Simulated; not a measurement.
# Cd2Cr4O8, PBE: a self-consistent calculation at fixed positions

Program: an electronic-structure code (development build), plane waves with its own PAW datasets. The cell matches entry 9012440 of the Crystallography Open Database, at 1.007 times its volume per atom.

## Input

Lengths are in Å, energies in eV and positions fractional. Keys for the starting density, mixing and convergence are left out.

```yaml
crystal:
  lattice:
    - [0.0, 4.29376094, 4.29376094]
    - [4.29376094, 0.0, 4.29376094]
    - [4.29376094, 4.29376094, 0.0]
  symmetry: { detect: false, time_reversal: true }
  atoms:
    - { symbol: Cd, position: [0.0, 0.0, 0.0] }
    - { symbol: Cd, position: [0.25, 0.25, 0.25] }
    - { symbol: Cr, position: [0.625, 0.625, 0.625], spin: 3.0 }
    - { symbol: Cr, position: [0.125, 0.625, 0.625], spin: 3.0 }
    - { symbol: Cr, position: [0.625, 0.625, 0.125], spin: 3.0 }
    - { symbol: Cr, position: [0.625, 0.125, 0.625], spin: 3.0 }
    - { symbol: O, position: [0.385, 0.385, 0.385] }
    - { symbol: O, position: [0.405, 0.865, 0.865] }
    - { symbol: O, position: [0.385, 0.385, 0.845] }
    - { symbol: O, position: [0.865, 0.405, 0.865] }
    - { symbol: O, position: [0.845, 0.385, 0.385] }
    - { symbol: O, position: [0.865, 0.865, 0.865] }
    - { symbol: O, position: [0.385, 0.845, 0.385] }
    - { symbol: O, position: [0.865, 0.865, 0.405] }
kpoints:
  mp_grid: { grid: [4, 4, 4], shift: [0.0, 0.0, 0.0] }
magnetization:
  spin_polarized: true
scf:
  occupations: { method: fermi_dirac, width: 0.0818 }
  lower_state_search: standard
hamiltonian:
  pseudopotentials: { kind: paw }
  xc: pbe
basis:
  ecutwfc: 420
```

## Result

- Free energy: -34561.9706 eV per cell, -2468.7122 eV per atom (its zero depends on the PAW datasets)
- Energy extrapolated to zero smearing: -34561.9705 eV per cell
- Valence electrons: 144
- k-points at the start of the run: 36
- Spin: collinear
- Total spin moment of the cell: about 0.0 μB

Electrons near each atom are the smooth valence density's integral over a sphere (radii in Å: Cd 1.40, Cr 1.40, O 0.95). The spheres may overlap, only waves up to 11 Å⁻¹ are summed, and the values aren't ionic charges. The spin moments are the program's own, from other spheres that don't overlap.

| Atom | Electrons | Spin moment, μB |
|---|---|---|
| Cd 1 | 19.35 | 0.00 |
| Cd 2 | 19.35 | 0.00 |
| Cr 3 | 13.64 | -2.43 |
| Cr 4 | 13.64 | 2.43 |
| Cr 5 | 13.64 | -2.43 |
| Cr 6 | 13.64 | 2.43 |
| O 7 | 5.73 | 0.00 |
| O 8 | 5.73 | 0.00 |
| O 9 | 5.73 | 0.00 |
| O 10 | 5.73 | 0.00 |
| O 11 | 5.73 | 0.00 |
| O 12 | 5.73 | 0.00 |
| O 13 | 5.73 | 0.00 |
| O 14 | 5.73 | 0.00 |

Long-wave Fourier components of the smooth valence density, as its integral over the cell times exp(-iG·r), in electrons:

| h k l | d, Å | Re | Im |
|---|---|---|---|
| 0 0 1 | 4.958 | -2.53 | 2.53 |
| 0 1 0 | 4.958 | -2.53 | 2.53 |
| 1 0 0 | 4.958 | -2.53 | 2.53 |
| 1 1 1 | 4.958 | -2.53 | -2.53 |
| 0 1 -1 | 3.036 | 27.7 | 0.00 |
| 1 0 -1 | 3.036 | 27.7 | 0.00 |
| 1 1 2 | 3.036 | 27.7 | 0.00 |
| 1 2 1 | 3.036 | 27.7 | 0.00 |
| 1 -1 0 | 3.036 | 27.7 | 0.00 |
| 2 1 1 | 3.036 | 27.7 | 0.00 |
| 0 1 2 | 2.589 | 23.2 | 23.2 |
| 0 2 1 | 2.589 | 23.2 | 23.2 |
| 1 0 2 | 2.589 | 23.2 | 23.2 |
| 1 1 -1 | 2.589 | 23.3 | -23.3 |

This state isn't known to be the ground state.
